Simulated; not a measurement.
# B2DyAu2, PBE: a self-consistent calculation at fixed positions

Program: an electronic-structure code (development build), plane waves with its own PAW datasets. The cell is a known structure type with other elements put in, then strained and with its atoms displaced. It was generated, and needn't be a real material.

## Input

Lengths are in Å, energies in eV and positions fractional. Keys for the starting density, mixing and convergence are left out.

```yaml
crystal:
  lattice:
    - [-0.059847, 3.857106, 0.000111]
    - [3.999744, -0.059847, 0.080238]
    - [1.873407, 1.898496, -4.846194]
  atoms:
    - { symbol: B, position: [0.393542, 0.354478, 0.248744] }
    - { symbol: B, position: [0.553002, 0.589907, 0.803906] }
    - { symbol: Dy, position: [0.05918, 0.010651, 0.996158] }
    - { symbol: Au, position: [0.749634, 0.288657, 0.5731] }
    - { symbol: Au, position: [0.280661, 0.766552, 0.493087] }
kpoints:
  mp_grid: { grid: [5, 5, 4], shift: [0.5, 0.0, 0.0] }
magnetization:
  spin_polarized: false
scf:
  occupations: { method: fermi_dirac }
  lower_state_search: "off"
hamiltonian:
  pseudopotentials: { kind: paw }
  xc: pbe
basis:
  ecutwfc: 420
```

## Result

- Free energy: -37211.0962 eV per cell, -7442.2192 eV per atom (its zero depends on the PAW datasets)
- Energy extrapolated to zero smearing: -37210.7154 eV per cell
- Valence electrons: 64
- k-points at the start of the run: 51
- Spin: not polarised

Electrons near each atom are the smooth valence density's integral over a sphere (radii in Å: B 1.15, Dy 1.40, Au 1.40). The spheres may overlap, only waves up to 11 Å⁻¹ are summed, and the values aren't ionic charges.

| Atom | Electrons |
|---|---|
| B 1 | 2.52 |
| B 2 | 2.81 |
| Dy 3 | 17.97 |
| Au 4 | 18.24 |
| Au 5 | 18.17 |

Long-wave Fourier components of the smooth valence density, as its integral over the cell times exp(-iG·r), in electrons:

| h k l | d, Å | Re | Im |
|---|---|---|---|
| 0 0 1 | 4.883 | -12.4 | 6.53 |
| 0 1 0 | 3.751 | 10.0 | -1.11 |
| 0 1 1 | 3.648 | 19.5 | -3.85 |
| 1 0 0 | 3.588 | 7.62 | -5.47 |
| 1 0 1 | 3.585 | 7.26 | -3.65 |
| 1 -1 0 | 2.818 | -7.85 | -5.35 |
| 1 1 1 | 2.733 | -5.57 | 5.28 |
| 0 1 -1 | 2.575 | 8.46 | -0.81 |
| 1 0 -1 | 2.489 | 17.1 | -3.28 |
| 1 0 2 | 2.486 | 18.1 | -7.39 |
| 0 1 2 | 2.476 | 2.96 | 5.50 |
| 1 -1 1 | 2.470 | 29.1 | -5.39 |
| 0 0 2 | 2.442 | 24.1 | -5.59 |
| 1 1 0 | 2.414 | 27.9 | -9.26 |

This state isn't known to be the ground state.
